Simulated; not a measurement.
# O4Sr2F2S2, PBE: a self-consistent calculation at fixed positions

Program: an electronic-structure code (development build), plane waves with its own PAW datasets. The cell is a known structure type with other elements put in, at an estimated volume. It was generated, and needn't be a real material.

## Input

Lengths are in Å, energies in eV and positions fractional. Keys for the starting density, mixing and convergence are left out.

```yaml
crystal:
  lattice:
    - [6.89198, 0.0, 0.0]
    - [0.0, 5.606044, 0.0]
    - [-1.404243, 0.0, 4.392137]
  atoms:
    - { symbol: O, position: [0.6891, 0.0363, 0.3323] }
    - { symbol: O, position: [0.3109, 0.5363, 0.6677] }
    - { symbol: O, position: [0.3109, 0.9637, 0.6677] }
    - { symbol: O, position: [0.6891, 0.4637, 0.3323] }
    - { symbol: Sr, position: [0.2894, 0.25, 0.1517] }
    - { symbol: Sr, position: [0.7106, 0.75, 0.8483] }
    - { symbol: F, position: [0.8814, 0.25, 0.7818] }
    - { symbol: F, position: [0.1186, 0.75, 0.2182] }
    - { symbol: S, position: [0.8278, 0.25, 0.4245] }
    - { symbol: S, position: [0.1722, 0.75, 0.5755] }
kpoints:
  mp_grid: { grid: [3, 3, 4], shift: [0.5, 0.0, 0.5] }
magnetization:
  spin_polarized: false
scf:
  occupations: { method: fermi_dirac }
  lower_state_search: "off"
hamiltonian:
  pseudopotentials: { kind: paw }
  xc: pbe
basis:
  ecutwfc: 420
```

## Result

- Free energy: -12778.6291 eV per cell, -1277.8629 eV per atom (its zero depends on the PAW datasets)
- Energy extrapolated to zero smearing: -12778.5563 eV per cell
- Valence electrons: 70
- k-points at the start of the run: 12
- Spin: not polarised

Electrons near each atom are the smooth valence density's integral over a sphere (radii in Å: O 0.95, Sr 1.40, F 0.96, S 1.32). The spheres may overlap, only waves up to 11 Å⁻¹ are summed, and the values aren't ionic charges.

| Atom | Electrons |
|---|---|
| O 1 | 5.89 |
| O 2 | 5.89 |
| O 3 | 5.89 |
| O 4 | 5.89 |
| Sr 5 | 7.95 |
| Sr 6 | 7.95 |
| F 7 | 6.85 |
| F 8 | 6.85 |
| S 9 | 8.27 |
| S 10 | 8.27 |

Long-wave Fourier components of the smooth valence density, as its integral over the cell times exp(-iG·r), in electrons:

| h k l | d, Å | Re | Im |
|---|---|---|---|
| 1 0 0 | 6.565 | 2.02 | 0.00 |
| 0 0 1 | 4.392 | -7.20 | 0.00 |
| 1 0 -1 | 4.306 | -1.12 | 0.00 |
| 1 1 0 | 4.263 | 6.85 | 0.00 |
| 1 -1 0 | 4.263 | -6.85 | 0.00 |
| 0 1 1 | 3.457 | -4.24 | 0.00 |
| 0 1 -1 | 3.457 | 4.24 | 0.00 |
| 1 1 -1 | 3.415 | -21.1 | 0.00 |
| 1 -1 -1 | 3.415 | 21.1 | 0.00 |
| 2 0 0 | 3.282 | -24.3 | 0.00 |
| 1 0 1 | 3.225 | 3.50 | 0.00 |
| 2 0 -1 | 3.125 | 19.9 | 0.00 |
| 2 1 0 | 2.833 | 15.6 | 0.00 |
| 2 -1 0 | 2.833 | -15.6 | 0.00 |

This state isn't known to be the ground state.
